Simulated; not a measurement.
# F6NaBiCs2, a composed functional: a self-consistent calculation at fixed positions

Program: an electronic-structure code (development build), plane waves with its own PAW datasets. The cell is a known structure type with other elements put in, at an estimated volume, with no exact symmetry. It was generated, and needn't be a real material.

## Input

Lengths are in Å, energies in eV and positions fractional. Keys for the starting density, mixing and convergence are left out.

```yaml
crystal:
  lattice:
    - [-0.03489764, 4.59568149, 4.68748733]
    - [4.684943, -0.0908579, 4.74344759]
    - [4.60193795, 4.56863771, -0.00785386]
  atoms:
    - { symbol: F, position: [0.767956, 0.225562, 0.249637] }
    - { symbol: F, position: [0.235758, 0.747065, 0.249435] }
    - { symbol: F, position: [0.24516, 0.756236, 0.758077] }
    - { symbol: F, position: [0.757366, 0.236132, 0.749999] }
    - { symbol: F, position: [0.223692, 0.250904, 0.768346] }
    - { symbol: F, position: [0.765311, 0.770335, 0.225173] }
    - { symbol: Na, position: [0.501693, 0.500186, 0.501502] }
    - { symbol: Bi, position: [0.006161, 0.001781, 0.995082] }
    - { symbol: Cs, position: [0.249218, 0.250458, 0.256998] }
    - { symbol: Cs, position: [0.751026, 0.753812, 0.749895] }
kpoints:
  mp_grid: { grid: [4, 4, 4], shift: [0.5, 0.0, 0.5] }
magnetization:
  spin_polarized: false
scf:
  occupations: { method: fermi_dirac }
  lower_state_search: "off"
hamiltonian:
  pseudopotentials: { kind: paw }
  xc: { exchange: rpw86, correlation: pbe }
basis:
  ecutwfc: 420
```

## Result

- Free energy: -30330.4322 eV per cell, -3033.0432 eV per atom (its zero depends on the PAW datasets)
- Energy extrapolated to zero smearing: -30330.4322 eV per cell
- Valence electrons: 84
- k-points at the start of the run: 32
- Spin: not polarised

Electrons near each atom are the smooth valence density's integral over a sphere (radii in Å: F 0.96, Na 1.40, Bi 1.40, Cs 1.40). The spheres may overlap, only waves up to 11 Å⁻¹ are summed, and the values aren't ionic charges.

| Atom | Electrons |
|---|---|
| F 1 | 6.68 |
| F 2 | 6.68 |
| F 3 | 6.68 |
| F 4 | 6.68 |
| F 5 | 6.69 |
| F 6 | 6.68 |
| Na 7 | 8.26 |
| Bi 8 | 12.67 |
| Cs 9 | 6.66 |
| Cs 10 | 6.66 |

Long-wave Fourier components of the smooth valence density, as its integral over the cell times exp(-iG·r), in electrons:

| h k l | d, Å | Re | Im |
|---|---|---|---|
| 0 1 0 | 5.480 | 6.44 | -0.08 |
| 1 0 0 | 5.394 | 7.36 | -0.32 |
| 0 0 1 | 5.351 | 5.58 | 0.48 |
| 1 1 1 | 5.338 | 5.64 | -0.01 |
| 1 1 0 | 4.719 | 20.7 | 1.11 |
| 0 1 1 | 4.660 | 20.5 | 0.20 |
| 1 0 1 | 4.626 | 20.4 | -0.43 |
| 1 2 1 | 3.332 | 11.3 | 1.08 |
| 0 1 -1 | 3.326 | 11.3 | 1.10 |
| 1 -1 0 | 3.325 | 11.3 | 2.46 |
| 1 0 -1 | 3.299 | 11.4 | -0.19 |
| 2 1 1 | 3.281 | 11.2 | -2.93 |
| 1 1 2 | 3.242 | 10.7 | -0.93 |
| 1 2 0 | 2.862 | -0.59 | -0.01 |

This state isn't known to be the ground state.
